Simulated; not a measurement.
# Bi2Se2Te, a composed functional: a self-consistent calculation at fixed positions

Program: an electronic-structure code (development build), plane waves with its own PAW datasets. The cell is a slab in vacuum. It was generated, and needn't be a real material.

## Input

Lengths are in Å, energies in eV and positions fractional. Keys for the starting density, mixing and convergence are left out.

```yaml
crystal:
  lattice:
    - [9.978107, 0.0, 0.0]
    - [0.851924, 4.098353, 0.0]
    - [0.0, 0.0, 19.97568442]
  atoms:
    - { symbol: Bi, position: [0.234054, 0.755282, 0.45960993] }
    - { symbol: Bi, position: [0.813482, 0.455475, 0.42551734] }
    - { symbol: Se, position: [0.660698, 0.004538, 0.49583597] }
    - { symbol: Se, position: [0.400712, 0.633771, 0.57448267] }
    - { symbol: Te, position: [0.015407, 0.314596, 0.54197403] }
kpoints:
  mp_grid: { grid: [2, 5, 1], shift: [0.5, 0.0, 0.0] }
magnetization:
  spin_polarized: false
scf:
  occupations: { method: gaussian, width: 0.0543 }
  lower_state_search: "off"
hamiltonian:
  pseudopotentials: { kind: paw }
  xc: { exchange: b88, correlation: pbe }
efield:
  axis: 3
  dipole_correction: true
basis:
  ecutwfc: 420
```

## Result

- Free energy: -42842.3001 eV per cell, -8568.4600 eV per atom (its zero depends on the PAW datasets)
- Energy extrapolated to zero smearing: -42842.2933 eV per cell
- Valence electrons: 78
- k-points at the start of the run: 5
- Spin: not polarised

Electrons near each atom are the smooth valence density's integral over a sphere (radii in Å: Bi 1.40, Se 1.40, Te 1.40). The spheres may overlap, only waves up to 11 Å⁻¹ are summed, and the values aren't ionic charges.

| Atom | Electrons |
|---|---|
| Bi 1 | 12.61 |
| Bi 2 | 12.67 |
| Se 3 | 14.69 |
| Se 4 | 14.66 |
| Te 5 | 13.91 |

Long-wave Fourier components of the smooth valence density, as its integral over the cell times exp(-iG·r), in electrons:

| h k l | d, Å | Re | Im |
|---|---|---|---|
| 0 0 1 | 19.976 | -72.6 | 0.62 |
| 0 0 2 | 9.988 | 58.1 | -1.27 |
| 1 0 0 | 9.769 | 1.04 | 1.55 |
| 1 0 1 | 8.776 | 5.88 | -5.90 |
| 1 0 -1 | 8.776 | -8.16 | 2.61 |
| 1 0 2 | 6.984 | -10.3 | 8.81 |
| 1 0 -2 | 6.984 | 13.1 | -4.81 |
| 0 0 3 | 6.659 | -38.5 | 1.85 |
| 1 0 3 | 5.502 | 11.1 | -9.49 |
| 1 0 -3 | 5.502 | -14.3 | 3.86 |
| 0 0 4 | 4.994 | 18.7 | -2.08 |
| 2 0 0 | 4.885 | -8.13 | 4.06 |
| 2 0 1 | 4.745 | 5.21 | 9.52 |
| 2 0 -1 | 4.745 | 10.1 | -13.4 |

This state isn't known to be the ground state.
